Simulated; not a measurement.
# TmTl, PBE: a self-consistent calculation at fixed positions

Program: an electronic-structure code (development build), plane waves with its own PAW datasets. The cell is a known structure type with other elements put in, at an estimated volume. It was generated, and needn't be a real material.

## Input

Lengths are in Å, energies in eV and positions fractional. Keys for the starting density, mixing and convergence are left out.

```yaml
crystal:
  lattice:
    - [0.0, 3.041164, 3.041164]
    - [3.041164, 0.0, 3.041164]
    - [3.041164, 3.041164, 0.0]
  atoms:
    - { symbol: Tm, position: [0.0, 0.0, 0.0] }
    - { symbol: Tl, position: [0.5, 0.5, 0.5] }
kpoints:
  mp_grid: { grid: [5, 5, 5], shift: [0.0, 0.0, 0.0] }
magnetization:
  spin_polarized: false
scf:
  occupations: { method: fermi_dirac, width: 0.016 }
  lower_state_search: "off"
hamiltonian:
  pseudopotentials: { kind: paw }
  xc: pbe
basis:
  ecutwfc: 420
```

## Result

- Free energy: -24355.4455 eV per cell, -12177.7227 eV per atom (its zero depends on the PAW datasets)
- Energy extrapolated to zero smearing: -24355.4333 eV per cell
- Valence electrons: 36
- k-points at the start of the run: 10
- Spin: not polarised

Electrons near each atom are the smooth valence density's integral over a sphere (radii in Å: Tm 1.40, Tl 1.40). The spheres may overlap, only waves up to 11 Å⁻¹ are summed, and the values aren't ionic charges.

| Atom | Electrons |
|---|---|
| Tm 1 | 20.87 |
| Tl 2 | 11.46 |

Long-wave Fourier components of the smooth valence density, as its integral over the cell times exp(-iG·r), in electrons:

| h k l | d, Å | Re | Im |
|---|---|---|---|
| 0 0 1 | 3.512 | 9.07 | 0.00 |
| 0 1 0 | 3.512 | 9.07 | 0.00 |
| 1 0 0 | 3.512 | 9.07 | 0.00 |
| 1 1 1 | 3.512 | 9.07 | 0.00 |
| 0 1 1 | 3.041 | 22.8 | 0.00 |
| 1 0 1 | 3.041 | 22.8 | 0.00 |
| 1 1 0 | 3.041 | 22.8 | 0.00 |
| 1 2 1 | 2.150 | 16.8 | 0.00 |
| 2 1 1 | 2.150 | 16.8 | 0.00 |
| 0 1 -1 | 2.150 | 16.8 | 0.00 |
| 1 0 -1 | 2.150 | 16.8 | 0.00 |
| 1 1 2 | 2.150 | 16.8 | 0.00 |
| 1 -1 0 | 2.150 | 16.8 | 0.00 |
| 0 1 2 | 1.834 | 7.57 | 0.00 |

This state isn't known to be the ground state.
